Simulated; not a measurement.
# O6Ge2Cu2, LDA: a self-consistent calculation at fixed positions

Program: an electronic-structure code (development build), plane waves with its own PAW datasets. The cell is strained, with displaced atoms. It was generated, and needn't be a real material.

## Input

Lengths are in Å, energies in eV and positions fractional. Keys for the starting density, mixing and convergence are left out.

```yaml
crystal:
  lattice:
    - [4.898027, -0.054322, -0.062383]
    - [-0.096196, 8.548229, -0.037517]
    - [-0.038079, -0.012932, 3.0275]
  atoms:
    - { symbol: O, position: [0.809371, 0.150771, 0.467479] }
    - { symbol: O, position: [0.206879, 0.663051, 0.497949] }
    - { symbol: O, position: [0.327183, 0.985077, 0.959325] }
    - { symbol: O, position: [0.717645, 0.466992, 0.998378] }
    - { symbol: Ge, position: [0.096386, 0.008047, 0.521781] }
    - { symbol: Ge, position: [0.94415, 0.514782, 0.464432] }
    - { symbol: Cu, position: [0.525016, 0.257429, 0.009719] }
    - { symbol: Cu, position: [0.493352, 0.76839, 0.991035] }
    - { symbol: O, position: [0.804994, 0.816963, 0.485711] }
    - { symbol: O, position: [0.142449, 0.354952, 0.44645] }
kpoints:
  mp_grid: { grid: [4, 2, 6], shift: [0.0, 0.5, 0.5] }
magnetization:
  spin_polarized: false
scf:
  occupations: { method: fermi_dirac, width: 0.1116 }
  lower_state_search: "off"
hamiltonian:
  pseudopotentials: { kind: paw }
  xc: lda
basis:
  ecutwfc: 420
```

## Result

- Free energy: -24864.1204 eV per cell, -2486.4120 eV per atom (its zero depends on the PAW datasets)
- Energy extrapolated to zero smearing: -24863.9585 eV per cell
- Valence electrons: 102
- k-points at the start of the run: 24
- Spin: not polarised

Electrons near each atom are the smooth valence density's integral over a sphere (radii in Å: O 0.95, Ge 1.40, Cu 1.40). The spheres may overlap, only waves up to 11 Å⁻¹ are summed, and the values aren't ionic charges.

| Atom | Electrons |
|---|---|
| O 1 | 5.46 |
| O 2 | 5.54 |
| O 3 | 5.66 |
| O 4 | 5.64 |
| Ge 5 | 13.59 |
| Ge 6 | 14.45 |
| Cu 7 | 18.17 |
| Cu 8 | 18.33 |
| O 9 | 5.42 |
| O 10 | 5.59 |

Long-wave Fourier components of the smooth valence density, as the integral over the cell of the density times exp(-iG·r), in electrons:

| h k l | d, Å | Re | Im |
|---|---|---|---|
| 0 1 0 | 8.546 | 0.51 | 0.73 |
| 1 0 0 | 4.896 | -7.94 | 0.55 |
| 1 -1 0 | 4.290 | -9.25 | -8.78 |
| 0 2 0 | 4.273 | -9.22 | 4.58 |
| 1 1 0 | 4.208 | -0.09 | -10.6 |
| 1 -2 0 | 3.256 | 41.1 | 1.63 |
| 1 2 0 | 3.184 | 39.5 | -11.8 |
| 0 0 1 | 3.027 | 1.76 | -2.53 |
| 0 1 -1 | 2.861 | 4.18 | -6.62 |
| 0 3 0 | 2.849 | -1.86 | -3.44 |
| 0 1 1 | 2.845 | -1.65 | 2.80 |
| 1 0 -1 | 2.604 | -53.1 | 6.07 |
| 1 0 1 | 2.546 | -47.7 | 1.01 |
| 1 -1 -1 | 2.494 | -5.18 | -8.97 |

This state isn't known to be the ground state.
